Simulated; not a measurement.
# W, a composed functional: a self-consistent calculation at fixed positions

Program: an electronic-structure code (development build), plane waves with its own PAW datasets. The system is an isolated atom, molecule or cluster in a periodic box.

## Input

Lengths are in Å, energies in eV and positions fractional. Keys for the starting density, mixing and convergence are left out.

```yaml
crystal:
  lattice:
    - [7.497182, 0.0, 0.0]
    - [0.0, 7.997466, 0.0]
    - [0.0, 0.0, 7.629303]
  atoms:
    - { symbol: W, position: [0.5, 0.5, 0.5], spin: 4.0 }
kpoints:
  mp_grid: { grid: [1, 1, 1], shift: [0, 0, 0] }
magnetization:
  spin_polarized: true
scf:
  occupations: { method: gaussian, width: 0.0767 }
hamiltonian:
  pseudopotentials: { kind: paw }
  xc: { preset: r2scan0, exx: 0.261 }
basis:
  ecutwfc: 500
```

## Result

- Free energy: -10385.7114 eV per cell, -10385.7114 eV per atom (its zero depends on the PAW datasets)
- Valence electrons: 14
- k-points at the start of the run: 1
- Spin: collinear
- Total spin moment of the cell: about 6.0 μB

Electrons near each atom are the smooth valence density's integral over a sphere (radii in Å: W 1.40). The spheres may overlap, only waves up to 11 Å⁻¹ are summed, and the values aren't ionic charges. The spin moments are the program's own, from other spheres that don't overlap.

| Atom | Electrons | Spin moment, μB |
|---|---|---|
| W 1 | 12.10 | 5.96 |

Long-wave Fourier components of the smooth valence density, as its integral over the cell times exp(-iG·r), in electrons:

| h k l | d, Å | Re | Im |
|---|---|---|---|
| 0 1 0 | 7.997 | -12.6 | 0.00 |
| 0 0 1 | 7.629 | -12.5 | 0.00 |
| 1 0 0 | 7.497 | -12.4 | 0.00 |
| 0 1 1 | 5.520 | 11.3 | 0.00 |
| 0 1 -1 | 5.520 | 11.3 | 0.00 |
| 1 1 0 | 5.470 | 11.3 | 0.00 |
| 1 -1 0 | 5.470 | 11.3 | 0.00 |
| 1 0 1 | 5.347 | 11.2 | 0.00 |
| 1 0 -1 | 5.347 | 11.2 | 0.00 |
| 1 1 1 | 4.445 | -10.2 | 0.00 |
| 1 1 -1 | 4.445 | -10.2 | 0.00 |
| 1 -1 1 | 4.445 | -10.2 | 0.00 |
| 1 -1 -1 | 4.445 | -10.2 | 0.00 |
| 0 2 0 | 3.999 | 9.60 | 0.00 |

This state isn't known to be the ground state.
